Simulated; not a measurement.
# YCo5, PBE: a self-consistent calculation at fixed positions

Program: an electronic-structure code (development build), plane waves with its own PAW datasets. The cell is a known structure type with other elements put in, then strained and with its atoms displaced. It was generated, and needn't be a real material.

## Input

Lengths are in Å, energies in eV and positions fractional. Keys for the starting density, mixing and convergence are left out.

```yaml
crystal:
  lattice:
    - [4.904362, -0.011749, 0.089171]
    - [-2.462356, 4.183623, -0.139216]
    - [0.071017, -0.087023, 4.008639]
  atoms:
    - { symbol: "Y", position: [0.926942, 0.931118, 0.024706] }
    - { symbol: Co, position: [0.307812, 0.682061, 0.05114] }
    - { symbol: Co, position: [0.680239, 0.312891, 0.04511] }
    - { symbol: Co, position: [0.510909, 0.063803, 0.555063] }
    - { symbol: Co, position: [0.555445, 0.533743, 0.546438] }
    - { symbol: Co, position: [0.976492, 0.484239, 0.486953] }
kpoints:
  mp_grid: { grid: [4, 4, 5], shift: [0.0, 0.0, 0.5] }
magnetization:
  spin_polarized: false
scf:
  occupations: { method: fermi_dirac }
  lower_state_search: "off"
hamiltonian:
  pseudopotentials: { kind: paw }
  xc: pbe
basis:
  ecutwfc: 420
```

## Result

- Free energy: -29477.8559 eV per cell, -4912.9760 eV per atom (its zero depends on the PAW datasets)
- Energy extrapolated to zero smearing: -29477.6429 eV per cell
- Valence electrons: 96
- k-points at the start of the run: 42
- Spin: not polarised

Electrons near each atom are the smooth valence density's integral over a sphere (radii in Å: Y 1.40, Co 1.39). The spheres may overlap, only waves up to 11 Å⁻¹ are summed, and the values aren't ionic charges.

| Atom | Electrons |
|---|---|
| Y 1 | 9.14 |
| Co 2 | 16.87 |
| Co 3 | 17.28 |
| Co 4 | 17.19 |
| Co 5 | 17.05 |
| Co 6 | 17.26 |

Long-wave Fourier components of the smooth valence density, as its integral over the cell times exp(-iG·r), in electrons:

| h k l | d, Å | Re | Im |
|---|---|---|---|
| 1 -1 0 | 4.234 | -26.4 | -7.66 |
| 1 0 0 | 4.221 | -18.5 | 10.9 |
| 0 1 0 | 4.175 | -20.1 | -1.14 |
| 0 0 1 | 4.004 | -7.07 | -1.82 |
| 1 -1 1 | 2.990 | 2.47 | 10.8 |
| 0 1 -1 | 2.956 | 6.87 | 1.54 |
| 1 0 1 | 2.917 | 4.30 | -11.1 |
| 1 0 -1 | 2.893 | 7.33 | 1.69 |
| 1 -1 -1 | 2.835 | -1.81 | 0.79 |
| 0 1 1 | 2.828 | 9.51 | 8.62 |
| 2 -1 0 | 2.451 | 14.3 | 9.00 |
| 1 -2 0 | 2.424 | 16.1 | -10.2 |
| 1 1 0 | 2.417 | 13.3 | 0.67 |
| 1 -2 1 | 2.127 | 29.9 | -5.96 |

This state isn't known to be the ground state.
